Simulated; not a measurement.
# KNO3Ni2FeSn, PBE: a self-consistent calculation at fixed positions

Program: an electronic-structure code (development build), plane waves with its own PAW datasets. The cell is a stack of two films. It was generated, and needn't be a real material.

## Input

Lengths are in Å, energies in eV and positions fractional. Keys for the starting density, mixing and convergence are left out.

```yaml
crystal:
  lattice:
    - [4.107268, 0.040262, -0.076277]
    - [1.400382, -3.771491, -0.102955]
    - [-0.147241, 0.15947, 8.19882]
  atoms:
    - { symbol: K, position: [0.539056, 0.276921, 0.426751] }
    - { symbol: "N", position: [0.020712, 0.771217, 0.186459] }
    - { symbol: O, position: [0.26583, 0.636985, 0.116423] }
    - { symbol: O, position: [0.94222, 0.680166, 0.328415] }
    - { symbol: O, position: [0.879607, 0.028693, 0.120377] }
    - { symbol: Ni, position: [0.926334, 0.507129, 0.847787] }
    - { symbol: Ni, position: [0.261325, 0.825708, 0.660598] }
    - { symbol: Fe, position: [0.578182, 0.171856, 0.759058] }
    - { symbol: Sn, position: [0.258859, 0.835205, 0.94738] }
kpoints:
  mp_grid: { grid: [5, 5, 3], shift: [0.0, 0.5, 0.0] }
magnetization:
  spin_polarized: false
scf:
  occupations: { method: cold, width: 0.0185 }
  lower_state_search: "off"
hamiltonian:
  pseudopotentials: { kind: paw }
  xc: pbe
basis:
  ecutwfc: 420
```

## Result

- Free energy: -25792.0928 eV per cell, -2865.7881 eV per atom (its zero depends on the PAW datasets)
- Energy extrapolated to zero smearing: -25792.0929 eV per cell
- Valence electrons: 98
- k-points at the start of the run: 38
- Spin: not polarised

Electrons near each atom are the smooth valence density's integral over a sphere (radii in Å: K 1.40, N 1.02, O 0.95, Ni 1.38, Fe 1.40, Sn 1.40). The spheres may overlap, only waves up to 11 Å⁻¹ are summed, and the values aren't ionic charges.

| Atom | Electrons |
|---|---|
| K 1 | 7.96 |
| N 2 | 7.60 |
| O 3 | 6.71 |
| O 4 | 5.87 |
| O 5 | 6.35 |
| Ni 6 | 17.79 |
| Ni 7 | 17.58 |
| Fe 8 | 15.60 |
| Sn 9 | 13.73 |

Long-wave Fourier components of the smooth valence density, as its integral over the cell times exp(-iG·r), in electrons:

| h k l | d, Å | Re | Im |
|---|---|---|---|
| 0 0 1 | 8.190 | 13.9 | 27.5 |
| 0 0 2 | 4.095 | -17.7 | 5.01 |
| 1 0 0 | 3.864 | 5.85 | -10.5 |
| 0 1 0 | 3.783 | 1.75 | 15.7 |
| 1 0 -1 | 3.522 | 8.21 | 7.69 |
| 0 1 -1 | 3.488 | -7.02 | 4.73 |
| 1 0 1 | 3.467 | 18.2 | -8.02 |
| 0 1 1 | 3.383 | -1.17 | 8.15 |
| 1 1 0 | 3.322 | 13.8 | 10.7 |
| 1 1 -1 | 3.137 | -13.3 | -2.11 |
| 1 1 1 | 3.023 | 9.86 | -5.88 |
| 1 0 -2 | 2.840 | 16.0 | -13.3 |
| 0 1 -2 | 2.836 | -11.9 | 21.7 |
| 1 0 2 | 2.782 | -17.8 | -1.94 |

This state isn't known to be the ground state.
